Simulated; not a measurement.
# Si4Ta4Rh4, RPBE: a self-consistent calculation at fixed positions

Program: an electronic-structure code (development build), plane waves with its own PAW datasets. The cell is strained, with displaced atoms. It was generated, and needn't be a real material.

## Input

Lengths are in Å, energies in eV and positions fractional. Keys for the starting density, mixing and convergence are left out.

```yaml
crystal:
  lattice:
    - [6.24744, -0.08465, 0.046819]
    - [-0.049824, 3.711721, -0.017833]
    - [0.053673, -0.034734, 7.072323]
  atoms:
    - { symbol: Si, position: [0.77166, 0.25535, 0.636339] }
    - { symbol: Si, position: [0.718376, 0.77509, 0.133748] }
    - { symbol: Si, position: [0.276501, 0.247719, 0.868574] }
    - { symbol: Si, position: [0.226897, 0.740899, 0.372517] }
    - { symbol: Ta, position: [0.027417, 0.259824, 0.168146] }
    - { symbol: Ta, position: [0.468421, 0.750873, 0.671916] }
    - { symbol: Ta, position: [0.51941, 0.217745, 0.337058] }
    - { symbol: Ta, position: [0.976101, 0.760664, 0.829983] }
    - { symbol: Rh, position: [0.140389, 0.254634, 0.565174] }
    - { symbol: Rh, position: [0.343962, 0.775307, 0.071281] }
    - { symbol: Rh, position: [0.643296, 0.248993, 0.926939] }
    - { symbol: Rh, position: [0.858062, 0.758896, 0.424394] }
kpoints:
  mp_grid: { grid: [3, 5, 3], shift: [0.5, 0.0, 0.0] }
magnetization:
  spin_polarized: false
scf:
  occupations: { method: fermi_dirac }
  lower_state_search: "off"
hamiltonian:
  pseudopotentials: { kind: paw }
  xc: rpbe
basis:
  ecutwfc: 420
```

## Result

- Free energy: -67984.0454 eV per cell, -5665.3371 eV per atom (its zero depends on the PAW datasets)
- Energy extrapolated to zero smearing: -67983.9865 eV per cell
- Valence electrons: 136
- k-points at the start of the run: 23
- Spin: not polarised

Electrons near each atom are the smooth valence density's integral over a sphere (radii in Å: Si 1.40, Ta 1.40, Rh 1.40). The spheres may overlap, only waves up to 11 Å⁻¹ are summed, and the values aren't ionic charges.

| Atom | Electrons |
|---|---|
| Si 1 | 4.46 |
| Si 2 | 4.39 |
| Si 3 | 4.47 |
| Si 4 | 4.58 |
| Ta 5 | 11.34 |
| Ta 6 | 11.37 |
| Ta 7 | 11.38 |
| Ta 8 | 11.33 |
| Rh 9 | 16.95 |
| Rh 10 | 16.96 |
| Rh 11 | 16.95 |
| Rh 12 | 16.91 |

Long-wave Fourier components of the smooth valence density, as the integral over the cell of the density times exp(-iG·r), in electrons:

| h k l | d, Å | Re | Im |
|---|---|---|---|
| 0 0 1 | 7.072 | -0.36 | -0.29 |
| 1 0 0 | 6.245 | 1.06 | -1.70 |
| 1 0 1 | 4.716 | -13.6 | -1.17 |
| 1 0 -1 | 4.647 | -12.3 | 0.79 |
| 0 1 0 | 3.711 | 4.32 | -0.02 |
| 0 0 2 | 3.536 | 13.5 | 1.58 |
| 0 1 -1 | 3.299 | 2.00 | 2.12 |
| 0 1 1 | 3.273 | -0.11 | -1.37 |
| 1 -1 0 | 3.228 | -3.03 | -0.80 |
| 1 1 0 | 3.153 | -1.71 | 0.50 |
| 2 0 0 | 3.123 | 10.1 | 0.03 |
| 1 0 2 | 3.097 | -25.6 | -1.66 |
| 1 0 -2 | 3.057 | 26.5 | -0.45 |
| 1 -1 1 | 2.954 | -25.7 | -1.41 |

This state isn't known to be the ground state.
